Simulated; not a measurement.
# Re2O12Fe2Sr4, PBE +U: a self-consistent calculation at fixed positions

Program: an electronic-structure code (development build), plane waves with its own PAW datasets. The cell is a known structure type with other elements put in, at an estimated volume. It was generated, and needn't be a real material.

## Input

Lengths are in Å, energies in eV and positions fractional. Keys for the starting density, mixing and convergence are left out.

```yaml
crystal:
  lattice:
    - [5.55264144, 5.55264144, 0.0]
    - [-5.55264144, 5.55264144, 0.0]
    - [2.77632072, 2.77632072, -3.94868601]
  atoms:
    - { symbol: Re, position: [0.0, 0.0, 0.0] }
    - { symbol: Re, position: [0.5, 0.5, 0.0] }
    - { symbol: O, position: [0.2466, 0.0, 0.0] }
    - { symbol: O, position: [0.7466, 0.5, 0.0] }
    - { symbol: O, position: [0.0, 0.2466, 0.0] }
    - { symbol: O, position: [0.5, 0.7466, 0.0] }
    - { symbol: O, position: [0.2534, 0.5, 0.0] }
    - { symbol: O, position: [0.7534, 0.0, 0.0] }
    - { symbol: O, position: [0.0, 0.7534, 0.0] }
    - { symbol: O, position: [0.5, 0.2534, 0.0] }
    - { symbol: Fe, position: [0.0, 0.5, 0.0] }
    - { symbol: Fe, position: [0.5, 0.0, 0.0] }
    - { symbol: O, position: [0.2471, 0.0, 0.5058] }
    - { symbol: O, position: [0.7471, 0.5, 0.5058] }
    - { symbol: O, position: [0.2529, 0.5, 0.4942] }
    - { symbol: O, position: [0.7529, 0.0, 0.4942] }
    - { symbol: Sr, position: [0.0, 0.75, 0.5] }
    - { symbol: Sr, position: [0.5, 0.25, 0.5] }
    - { symbol: Sr, position: [0.0, 0.25, 0.5] }
    - { symbol: Sr, position: [0.5, 0.75, 0.5] }
kpoints:
  mp_grid: { grid: [3, 3, 5], shift: [0.0, 0.5, 0.0] }
magnetization:
  spin_polarized: true
scf:
  occupations: { method: methfessel_paxton, width: 0.0117 }
hamiltonian:
  pseudopotentials: { kind: paw }
  xc: pbe
  hubbard:
    projectors: atomic
    sites:
      - { species: Fe, l: d, u_eff: 2.68 }
      - { species: Re, l: d, u_eff: 3.35 }
basis:
  ecutwfc: 420
```

## Result

- Free energy: -51686.0444 eV per cell, -2584.3022 eV per atom (its zero depends on the PAW datasets)
- Energy extrapolated to zero smearing: -51686.0444 eV per cell
- Valence electrons: 174
- k-points at the start of the run: 23 (the crystal's symmetry wasn't imposed)
- Spin: collinear
- Total spin moment of the cell: about 6.0 μB

Electrons near each atom are the smooth valence density's integral over a sphere (radii in Å: Re 1.40, O 0.95, Fe 1.40, Sr 1.40). The spheres may overlap, only waves up to 11 Å⁻¹ are summed, and the values aren't ionic charges. The spin moments are the program's own, from other spheres that don't overlap.

| Atom | Electrons | Spin moment, μB |
|---|---|---|
| Re 1 | 14.62 | -0.69 |
| Re 2 | 14.62 | -0.69 |
| O 3 | 5.75 | 0.07 |
| O 4 | 5.75 | 0.07 |
| O 5 | 5.75 | 0.05 |
| O 6 | 5.75 | 0.05 |
| O 7 | 5.75 | 0.07 |
| O 8 | 5.75 | 0.07 |
| O 9 | 5.75 | 0.05 |
| O 10 | 5.75 | 0.05 |
| Fe 11 | 16.05 | 3.66 |
| Fe 12 | 16.05 | 3.66 |
| O 13 | 5.74 | 0.06 |
| O 14 | 5.74 | 0.06 |
| O 15 | 5.74 | 0.06 |
| O 16 | 5.74 | 0.06 |
| Sr 17 | 8.04 | -0.01 |
| Sr 18 | 8.04 | -0.01 |
| Sr 19 | 8.04 | -0.01 |
| Sr 20 | 8.04 | -0.01 |

Long-wave Fourier components of the smooth valence density, as the integral over the cell of the density times exp(-iG·r), in electrons:

| h k l | d, Å | Re | Im |
|---|---|---|---|
| 1 1 0 | 4.542 | -3.33 | 0.00 |
| 1 1 1 | 4.542 | -3.33 | 0.00 |
| 1 -1 0 | 4.542 | -3.33 | 0.00 |
| 1 -1 1 | 4.542 | -3.33 | 0.00 |
| 0 0 1 | 3.949 | 42.0 | 0.00 |
| 0 2 0 | 3.926 | 41.9 | 0.00 |
| 2 0 1 | 3.926 | 42.0 | 0.00 |
| 0 2 1 | 2.784 | 36.1 | 0.00 |
| 0 2 -1 | 2.784 | 36.1 | 0.00 |
| 2 0 0 | 2.784 | 36.1 | 0.00 |
| 2 0 2 | 2.784 | 36.1 | 0.00 |
| 2 2 1 | 2.776 | 36.0 | 0.00 |
| 2 -2 1 | 2.776 | 36.0 | 0.00 |
| 1 1 2 | 2.379 | -7.39 | 0.00 |

This state isn't known to be the ground state.
